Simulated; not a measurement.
# PdS, PBEsol with spin-orbit coupling: a self-consistent calculation at fixed positions

Program: an electronic-structure code (development build), plane waves with its own PAW datasets. The cell is a known structure type with other elements put in, at an estimated volume. It was generated, and needn't be a real material.

## Input

Lengths are in Å, energies in eV and positions fractional. Keys for the starting density, mixing and convergence are left out.

```yaml
crystal:
  lattice:
    - [0.0, 2.52331, 2.52331]
    - [2.52331, 0.0, 2.52331]
    - [2.52331, 2.52331, 0.0]
  atoms:
    - { symbol: Pd, position: [0.0, 0.0, 0.0], spin: 1, spin_axis: [0.70711, 0.70711, 0.0] }
    - { symbol: S, position: [0.5, 0.5, 0.5] }
kpoints:
  mp_grid: { grid: [6, 6, 6], shift: [0.0, 0.0, 0.0] }
magnetization:
  noncollinear: true
  spin_orbit: true
scf:
  occupations: { method: fermi_dirac }
hamiltonian:
  pseudopotentials: { kind: paw_fr }
  xc: pbesol
basis:
  ecutwfc: 420
```

## Result

- Free energy: -7794.0432 eV per cell, -3897.0216 eV per atom (its zero depends on the PAW datasets)
- Energy extrapolated to zero smearing: -7794.0194 eV per cell
- Valence electrons: 24
- k-points at the start of the run: 46
- Spin: spinor wavefunctions, with every site's spin moment under 0.01 μB

Electrons near each atom are the smooth valence density's integral over a sphere (radii in Å: Pd 1.40, S 1.32). The spheres may overlap, only waves up to 11 Å⁻¹ are summed, and the values aren't ionic charges.

| Atom | Electrons |
|---|---|
| Pd 1 | 17.29 |
| S 2 | 5.36 |

Long-wave Fourier components of the smooth valence density, as its integral over the cell times exp(-iG·r), in electrons:

| h k l | d, Å | Re | Im |
|---|---|---|---|
| 0 0 1 | 2.914 | 8.91 | 0.00 |
| 0 1 0 | 2.914 | 8.91 | 0.00 |
| 1 0 0 | 2.914 | 8.91 | 0.00 |
| 1 1 1 | 2.914 | 8.91 | 0.00 |
| 0 1 1 | 2.523 | 11.7 | 0.00 |
| 1 0 1 | 2.523 | 11.7 | 0.00 |
| 1 1 0 | 2.523 | 11.7 | 0.00 |
| 0 1 -1 | 1.784 | 6.52 | 0.00 |
| 1 0 -1 | 1.784 | 6.52 | 0.00 |
| 1 1 2 | 1.784 | 6.52 | 0.00 |
| 1 2 1 | 1.784 | 6.52 | 0.00 |
| 1 -1 0 | 1.784 | 6.52 | 0.00 |
| 2 1 1 | 1.784 | 6.52 | 0.00 |
| 0 1 2 | 1.522 | 4.36 | 0.00 |

This state isn't known to be the ground state.
